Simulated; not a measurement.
# Hg2Pd4O8, PBE: a self-consistent calculation at fixed positions

Program: an electronic-structure code (development build), plane waves with its own PAW datasets. The cell is a known structure type with other elements put in, at an estimated volume. It was generated, and needn't be a real material.

## Input

Lengths are in Å, energies in eV and positions fractional. Keys for the starting density, mixing and convergence are left out.

```yaml
crystal:
  lattice:
    - [0.0, 4.368565, 4.368565]
    - [4.368565, 0.0, 4.368565]
    - [4.368565, 4.368565, 0.0]
  atoms:
    - { symbol: Hg, position: [0.375, 0.375, 0.375] }
    - { symbol: Hg, position: [0.625, 0.625, 0.625] }
    - { symbol: Pd, position: [0.0, 0.0, 0.0] }
    - { symbol: Pd, position: [0.5, 0.0, 0.0] }
    - { symbol: Pd, position: [0.0, 0.0, 0.5] }
    - { symbol: Pd, position: [0.0, 0.5, 0.0] }
    - { symbol: O, position: [0.22968, 0.22968, 0.22968] }
    - { symbol: O, position: [0.18904, 0.77032, 0.77032] }
    - { symbol: O, position: [0.22968, 0.22968, 0.81096] }
    - { symbol: O, position: [0.77032, 0.18904, 0.77032] }
    - { symbol: O, position: [0.81096, 0.22968, 0.22968] }
    - { symbol: O, position: [0.77032, 0.77032, 0.77032] }
    - { symbol: O, position: [0.22968, 0.81096, 0.22968] }
    - { symbol: O, position: [0.77032, 0.77032, 0.18904] }
kpoints:
  mp_grid: { grid: [4, 4, 4], shift: [0.0, 0.0, 0.0] }
magnetization:
  spin_polarized: false
scf:
  occupations: { method: tetrahedron }
  lower_state_search: "off"
hamiltonian:
  pseudopotentials: { kind: paw }
  xc: pbe
basis:
  ecutwfc: 420
```

## Result

- Free energy: -60040.2665 eV per cell, -4288.5905 eV per atom (its zero depends on the PAW datasets)
- Valence electrons: 160
- k-points at the start of the run: 8
- Spin: not polarised

Electrons near each atom are the smooth valence density's integral over a sphere (radii in Å: Hg 1.40, Pd 1.40, O 0.95). The spheres may overlap, only waves up to 11 Å⁻¹ are summed, and the values aren't ionic charges.

| Atom | Electrons |
|---|---|
| Hg 1 | 18.67 |
| Hg 2 | 18.67 |
| Pd 3 | 17.91 |
| Pd 4 | 17.91 |
| Pd 5 | 17.91 |
| Pd 6 | 17.91 |
| O 7 | 5.67 |
| O 8 | 5.67 |
| O 9 | 5.67 |
| O 10 | 5.67 |
| O 11 | 5.67 |
| O 12 | 5.67 |
| O 13 | 5.67 |
| O 14 | 5.67 |

Long-wave Fourier components of the smooth valence density, as its integral over the cell times exp(-iG·r), in electrons:

| h k l | d, Å | Re | Im |
|---|---|---|---|
| 0 0 1 | 5.044 | 14.8 | 0.00 |
| 0 1 0 | 5.044 | 14.8 | 0.00 |
| 1 0 0 | 5.044 | 14.8 | 0.00 |
| 1 1 1 | 5.044 | -14.8 | 0.00 |
| 0 1 -1 | 3.089 | 27.8 | 0.00 |
| 1 0 -1 | 3.089 | 27.8 | 0.00 |
| 1 1 2 | 3.089 | -27.8 | 0.00 |
| 1 2 1 | 3.089 | -27.8 | 0.00 |
| 1 -1 0 | 3.089 | 27.8 | 0.00 |
| 2 1 1 | 3.089 | -27.8 | 0.00 |
| 0 1 2 | 2.634 | 34.1 | 0.00 |
| 0 2 1 | 2.634 | 34.1 | 0.00 |
| 1 0 2 | 2.634 | 34.1 | 0.00 |
| 1 1 -1 | 2.634 | -34.1 | 0.00 |

This state isn't known to be the ground state.
